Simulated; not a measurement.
# H12B4, PBE: a self-consistent calculation at fixed positions

Program: an electronic-structure code (development build), plane waves with its own PAW datasets. The cell is strained, with displaced atoms. It was generated, and needn't be a real material.

## Input

Lengths are in Å, energies in eV and positions fractional. Keys for the starting density, mixing and convergence are left out.

```yaml
crystal:
  lattice:
    - [4.527074, 0.147285, 0.038927]
    - [0.217391, 6.766024, 0.003929]
    - [-1.524759, -0.047851, 5.323732]
  atoms:
    - { symbol: H, position: [0.209021, 0.501209, 0.802539] }
    - { symbol: H, position: [0.302159, 0.026199, 0.694334] }
    - { symbol: H, position: [0.813629, 0.492644, 0.208004] }
    - { symbol: H, position: [0.707636, 0.002821, 0.296863] }
    - { symbol: H, position: [0.102439, 0.364465, 0.477403] }
    - { symbol: H, position: [0.37566, 0.888175, 0.026917] }
    - { symbol: H, position: [0.891173, 0.631509, 0.519217] }
    - { symbol: H, position: [0.604866, 0.117011, 0.987504] }
    - { symbol: H, position: [0.804115, 0.34416, 0.67494] }
    - { symbol: H, position: [0.718802, 0.847282, 0.808456] }
    - { symbol: H, position: [0.212332, 0.651218, 0.297451] }
    - { symbol: H, position: [0.304898, 0.144436, 0.148658] }
    - { symbol: B, position: [0.987752, 0.460675, 0.644942] }
    - { symbol: B, position: [0.497103, 0.981816, 0.84807] }
    - { symbol: B, position: [0.020747, 0.531258, 0.373603] }
    - { symbol: B, position: [0.520401, 0.04826, 0.156279] }
kpoints:
  mp_grid: { grid: [4, 3, 4], shift: [0.5, 0.0, 0.0] }
magnetization:
  spin_polarized: false
scf:
  occupations: { method: fermi_dirac }
  lower_state_search: "off"
hamiltonian:
  pseudopotentials: { kind: paw }
  xc: pbe
basis:
  ecutwfc: 420
```

## Result

- Free energy: -812.5952 eV per cell, -50.7872 eV per atom (its zero depends on the PAW datasets)
- Energy extrapolated to zero smearing: -812.5952 eV per cell
- Valence electrons: 24
- k-points at the start of the run: 24
- Spin: not polarised

Electrons near each atom are the smooth valence density's integral over a sphere (radii in Å: H 0.66, B 1.15). The spheres may overlap, only waves up to 11 Å⁻¹ are summed, and the values aren't ionic charges.

| Atom | Electrons |
|---|---|
| H 1 | 0.80 |
| H 2 | 0.89 |
| H 3 | 0.82 |
| H 4 | 0.94 |
| H 5 | 0.80 |
| H 6 | 0.71 |
| H 7 | 0.78 |
| H 8 | 0.89 |
| H 9 | 0.76 |
| H 10 | 0.68 |
| H 11 | 0.66 |
| H 12 | 0.84 |
| B 13 | 3.59 |
| B 14 | 3.51 |
| B 15 | 3.61 |
| B 16 | 3.87 |

Long-wave Fourier components of the smooth valence density, as its integral over the cell times exp(-iG·r), in electrons:

| h k l | d, Å | Re | Im |
|---|---|---|---|
| 0 1 0 | 6.755 | 0.14 | -0.81 |
| 0 0 1 | 5.337 | -0.23 | 0.02 |
| 1 0 0 | 4.356 | 0.10 | 0.04 |
| 0 1 1 | 4.188 | 6.81 | -0.23 |
| 0 1 -1 | 4.187 | 6.60 | -0.13 |
| 1 0 -1 | 3.926 | -6.84 | -0.37 |
| 1 1 0 | 3.770 | -10.2 | 0.62 |
| 1 -1 0 | 3.561 | -9.80 | -0.03 |
| 1 1 -1 | 3.480 | -1.72 | 0.77 |
| 0 2 0 | 3.378 | 8.24 | -0.67 |
| 1 -1 -1 | 3.315 | 1.25 | -0.74 |
| 1 0 1 | 3.005 | -5.23 | -0.03 |
| 0 2 1 | 2.854 | -3.51 | -0.48 |
| 0 2 -1 | 2.854 | 3.59 | -0.46 |

This state isn't known to be the ground state.
